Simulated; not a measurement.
# CaMg2As2, PBE: a self-consistent calculation at fixed positions

Program: an electronic-structure code (development build), plane waves with its own PAW datasets. The cell is a slab in vacuum. It was generated, and needn't be a real material.

## Input

Lengths are in Å, energies in eV and positions fractional. Keys for the starting density, mixing and convergence are left out.

```yaml
crystal:
  lattice:
    - [7.279975, 0.0, 0.0]
    - [-0.083341, -4.330501, 0.0]
    - [0.0, 0.0, 19.57842482]
  atoms:
    - { symbol: Ca, position: [0.996141, 0.271441, 0.50082782] }
    - { symbol: Mg, position: [0.621697, 0.780701, 0.5637577] }
    - { symbol: Mg, position: [0.361722, 0.755301, 0.43415137] }
    - { symbol: As, position: [0.233234, 0.789199, 0.56584863] }
    - { symbol: As, position: [0.745601, 0.755833, 0.43535158] }
kpoints:
  mp_grid: { grid: [3, 4, 1], shift: [0.5, 0.0, 0.0] }
magnetization:
  spin_polarized: false
scf:
  occupations: { method: fermi_dirac }
  lower_state_search: "off"
hamiltonian:
  pseudopotentials: { kind: paw }
  xc: pbe
efield:
  axis: 3
  dipole_correction: true
basis:
  ecutwfc: 420
```

## Result

- Free energy: -15376.3719 eV per cell, -3075.2744 eV per atom (its zero depends on the PAW datasets)
- Energy extrapolated to zero smearing: -15376.3282 eV per cell
- Valence electrons: 60
- k-points at the start of the run: 7
- Spin: not polarised

Electrons near each atom are the smooth valence density's integral over a sphere (radii in Å: Ca 1.40, Mg 1.40, As 1.40). The spheres may overlap, only waves up to 11 Å⁻¹ are summed, and the values aren't ionic charges.

| Atom | Electrons |
|---|---|
| Ca 1 | 8.37 |
| Mg 2 | 8.75 |
| Mg 3 | 8.74 |
| As 4 | 13.85 |
| As 5 | 13.86 |

Long-wave Fourier components of the smooth valence density, as its integral over the cell times exp(-iG·r), in electrons:

| h k l | d, Å | Re | Im |
|---|---|---|---|
| 0 0 1 | 19.578 | -55.2 | 0.04 |
| 0 0 2 | 9.789 | 42.0 | -0.07 |
| 1 0 0 | 7.279 | -2.69 | -0.37 |
| 1 0 1 | 6.822 | 7.88 | 0.85 |
| 1 0 -1 | 6.822 | -4.23 | -0.35 |
| 0 0 3 | 6.526 | -24.0 | 0.11 |
| 1 0 2 | 5.841 | -10.1 | -0.96 |
| 1 0 -2 | 5.841 | 11.2 | 1.11 |
| 0 0 4 | 4.895 | 5.26 | -0.15 |
| 1 0 3 | 4.859 | 8.96 | 0.73 |
| 1 0 -3 | 4.859 | -16.6 | -1.70 |
| 0 1 0 | 4.330 | 4.29 | 33.1 |
| 0 1 1 | 4.228 | -3.59 | -28.1 |
| 0 1 -1 | 4.228 | -4.09 | -31.1 |

This state isn't known to be the ground state.
